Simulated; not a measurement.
# Sr, r2SCAN: a self-consistent calculation at fixed positions

Program: an electronic-structure code (development build), plane waves with its own PAW datasets. The system is an isolated atom, molecule or cluster in a periodic box.

## Input

Lengths are in Å, energies in eV and positions fractional. Keys for the starting density, mixing and convergence are left out.

```yaml
crystal:
  lattice:
    - [11.330643, 0.0, 0.0]
    - [0.0, 8.522243, 0.0]
    - [0.0, 0.0, 11.162999]
  atoms:
    - { symbol: Sr, position: [0.12998, 0.624303, 0.336169] }
kpoints:
  mp_grid: { grid: [1, 1, 1], shift: [0.0, 0.0, 0.0] }
magnetization:
  spin_polarized: false
scf:
  occupations: { method: fermi_dirac }
  lower_state_search: "off"
hamiltonian:
  pseudopotentials: { kind: paw }
  xc: r2scan
basis:
  ecutwfc: 500
```

## Result

- Free energy: -3553.4306 eV per cell, -3553.4306 eV per atom (its zero depends on the PAW datasets)
- Energy extrapolated to zero smearing: -3553.4306 eV per cell
- Valence electrons: 10
- k-points at the start of the run: 1
- Spin: not polarised

Electrons near each atom are the smooth valence density's integral over a sphere (radii in Å: Sr 1.40). The spheres may overlap, only waves up to 11 Å⁻¹ are summed, and the values aren't ionic charges.

| Atom | Electrons |
|---|---|
| Sr 1 | 7.85 |

Long-wave Fourier components of the smooth valence density, as its integral over the cell times exp(-iG·r), in electrons:

| h k l | d, Å | Re | Im |
|---|---|---|---|
| 1 0 0 | 11.331 | 6.27 | -6.67 |
| 0 0 1 | 11.163 | -4.71 | -7.83 |
| 0 1 0 | 8.522 | -6.06 | 6.01 |
| 1 0 1 | 7.952 | -8.25 | -1.78 |
| 1 0 -1 | 7.952 | 2.29 | 8.13 |
| 1 1 0 | 6.811 | 0.21 | 7.95 |
| 1 -1 0 | 6.811 | -7.95 | 0.28 |
| 0 1 1 | 6.774 | 7.69 | 1.95 |
| 0 1 -1 | 6.774 | -1.88 | -7.71 |
| 1 1 1 | 5.814 | 6.28 | -4.01 |
| 1 1 -1 | 5.814 | -6.48 | -3.67 |
| 1 -1 1 | 5.814 | 4.06 | 6.24 |
| 1 -1 -1 | 5.814 | 3.61 | -6.52 |
| 2 0 0 | 5.665 | -0.46 | -7.39 |

This state isn't known to be the ground state.
